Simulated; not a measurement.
# Ir4As12, PBE +U: a self-consistent calculation at fixed positions

Program: an electronic-structure code (development build), plane waves with its own PAW datasets. The cell is strained, with displaced atoms. It was generated, and needn't be a real material.

## Input

Lengths are in Å, energies in eV and positions fractional. Keys for the starting density, mixing and convergence are left out.

```yaml
crystal:
  lattice:
    - [-4.164763, 4.168217, 4.145177]
    - [4.148228, -4.17836, 4.138785]
    - [4.126496, 4.140093, -4.15532]
  atoms:
    - { symbol: Ir, position: [0.53307, 0.528839, 0.525315] }
    - { symbol: Ir, position: [0.011658, 0.021211, 0.555954] }
    - { symbol: Ir, position: [0.460469, 0.964495, 0.978779] }
    - { symbol: Ir, position: [0.991113, 0.498603, 0.00146] }
    - { symbol: As, position: [0.485326, 0.133536, 0.346891] }
    - { symbol: As, position: [0.779926, 0.106469, 0.637774] }
    - { symbol: As, position: [0.47989, 0.857629, 0.633686] }
    - { symbol: As, position: [0.232612, 0.837792, 0.33125] }
    - { symbol: As, position: [0.371889, 0.50486, 0.151233] }
    - { symbol: As, position: [0.568114, 0.714345, 0.096508] }
    - { symbol: As, position: [0.676812, 0.508911, 0.862781] }
    - { symbol: As, position: [0.381072, 0.209409, 0.847965] }
    - { symbol: As, position: [0.173395, 0.39271, 0.506073] }
    - { symbol: As, position: [0.140092, 0.647583, 0.767454] }
    - { symbol: As, position: [0.892039, 0.714439, 0.549127] }
    - { symbol: As, position: [0.866707, 0.315073, 0.196727] }
kpoints:
  mp_grid: { grid: [3, 3, 3], shift: [0.0, 0.0, 0.0] }
magnetization:
  spin_polarized: false
scf:
  occupations: { method: methfessel_paxton, width: 0.2359 }
  lower_state_search: "off"
hamiltonian:
  pseudopotentials: { kind: paw }
  xc: pbe
  hubbard:
    projectors: all-electron-ortho-atomic
    sites: [{ species: Ir, l: d, u_eff: 3.99 }]
basis:
  ecutwfc: 420
```

## Result

- Free energy: -105998.3981 eV per cell, -6624.8999 eV per atom (its zero depends on the PAW datasets)
- Energy extrapolated to zero smearing: -105998.4015 eV per cell
- Valence electrons: 248
- k-points at the start of the run: 14
- Spin: not polarised

Electrons near each atom are the smooth valence density's integral over a sphere (radii in Å: Ir 1.40, As 1.40). The spheres may overlap, only waves up to 11 Å⁻¹ are summed, and the values aren't ionic charges.

| Atom | Electrons |
|---|---|
| Ir 1 | 16.51 |
| Ir 2 | 16.81 |
| Ir 3 | 16.69 |
| Ir 4 | 16.63 |
| As 5 | 14.44 |
| As 6 | 14.73 |
| As 7 | 14.75 |
| As 8 | 14.73 |
| As 9 | 14.93 |
| As 10 | 14.90 |
| As 11 | 14.76 |
| As 12 | 14.56 |
| As 13 | 14.54 |
| As 14 | 14.93 |
| As 15 | 15.00 |
| As 16 | 14.29 |

Eigenvalues of the Hubbard occupation matrices (for one spin):

- Ir 1 5d: 0.66 0.68 0.91 0.93 0.93
- Ir 2 5d: 0.69 0.73 0.89 0.91 0.92
- Ir 3 5d: 0.67 0.69 0.91 0.92 0.93
- Ir 4 5d: 0.67 0.68 0.90 0.92 0.92

Long-wave Fourier components of the smooth valence density, as its integral over the cell times exp(-iG·r), in electrons:

| h k l | d, Å | Re | Im |
|---|---|---|---|
| 1 -1 0 | 5.890 | -21.7 | 3.46 |
| 0 1 -1 | 5.873 | -18.9 | -8.55 |
| 1 0 -1 | 5.866 | -12.2 | -5.31 |
| 1 0 0 | 5.859 | -24.7 | -8.81 |
| 0 1 0 | 5.843 | -18.4 | 11.7 |
| 0 0 1 | 5.836 | -15.7 | 14.4 |
| 1 -1 1 | 4.154 | -19.5 | 2.50 |
| 1 1 -1 | 4.142 | -12.9 | -11.5 |
| 1 -1 -1 | 4.137 | -34.1 | -12.0 |
| 1 -2 1 | 3.399 | -22.5 | 7.39 |
| 2 -1 0 | 3.398 | -13.2 | 9.40 |
| 2 -1 -1 | 3.394 | -19.5 | -15.8 |
| 2 0 -1 | 3.390 | -10.8 | 10.8 |
| 1 -2 0 | 3.388 | -23.9 | -4.73 |

This state isn't known to be the ground state.
